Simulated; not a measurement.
# SrAs2Cu4, PBE: a self-consistent calculation at fixed positions

Program: an electronic-structure code (development build), plane waves with its own PAW datasets. The cell matches entry 1521016 of the Crystallography Open Database, at 0.985 times its volume per atom.

## Input

Lengths are in Å, energies in eV and positions fractional. Keys for the starting density, mixing and convergence are left out.

```yaml
crystal:
  lattice:
    - [2.090902, 3.621544, 0.0]
    - [-2.090902, 3.621544, 0.0]
    - [0.0, -2.414363, 7.777907]
  atoms:
    - { symbol: Sr, position: [0.0, 0.0, 0.0] }
    - { symbol: As, position: [0.2474, 0.2474, 0.7422] }
    - { symbol: As, position: [0.7526, 0.7526, 0.2578] }
    - { symbol: Cu, position: [0.1434, 0.1434, 0.4302] }
    - { symbol: Cu, position: [0.8566, 0.8566, 0.5698] }
    - { symbol: Cu, position: [0.4385, 0.4385, 0.3155] }
    - { symbol: Cu, position: [0.5615, 0.5615, 0.6845] }
kpoints:
  mp_grid: { grid: [5, 5, 3], shift: [0.5, 0.5, 0.0] }
magnetization:
  spin_polarized: false
scf:
  occupations: { method: fermi_dirac }
  lower_state_search: "off"
hamiltonian:
  pseudopotentials: { kind: paw }
  xc: pbe
basis:
  ecutwfc: 420
```

## Result

- Free energy: -39759.6237 eV per cell, -5679.9462 eV per atom (its zero depends on the PAW datasets)
- Energy extrapolated to zero smearing: -39759.6043 eV per cell
- Valence electrons: 116
- k-points at the start of the run: 24
- Spin: not polarised

Electrons near each atom are the smooth valence density's integral over a sphere (radii in Å: Sr 1.40, As 1.40, Cu 1.40). The spheres may overlap, only waves up to 11 Å⁻¹ are summed, and the values aren't ionic charges.

| Atom | Electrons |
|---|---|
| Sr 1 | 8.04 |
| As 2 | 14.32 |
| As 3 | 14.32 |
| Cu 4 | 18.72 |
| Cu 5 | 18.72 |
| Cu 6 | 18.73 |
| Cu 7 | 18.73 |

Long-wave Fourier components of the smooth valence density, as its integral over the cell times exp(-iG·r), in electrons:

| h k l | d, Å | Re | Im |
|---|---|---|---|
| 0 0 1 | 7.778 | -40.1 | 0.00 |
| 0 0 2 | 3.889 | -18.5 | 0.00 |
| 0 1 0 | 3.579 | -3.62 | 0.00 |
| 1 0 0 | 3.579 | -3.62 | 0.00 |
| 1 1 -1 | 3.579 | -3.61 | 0.00 |
| 0 1 -1 | 3.459 | -1.52 | 0.00 |
| 1 0 -1 | 3.459 | -1.52 | 0.00 |
| 1 1 0 | 3.459 | -1.51 | 0.00 |
| 0 1 1 | 3.077 | -0.44 | 0.00 |
| 1 0 1 | 3.077 | -0.44 | 0.00 |
| 1 1 -2 | 3.077 | -0.46 | 0.00 |
| 0 1 -2 | 2.861 | 10.1 | 0.00 |
| 1 0 -2 | 2.861 | 10.1 | 0.00 |
| 1 1 1 | 2.861 | 10.1 | 0.00 |

This state isn't known to be the ground state.
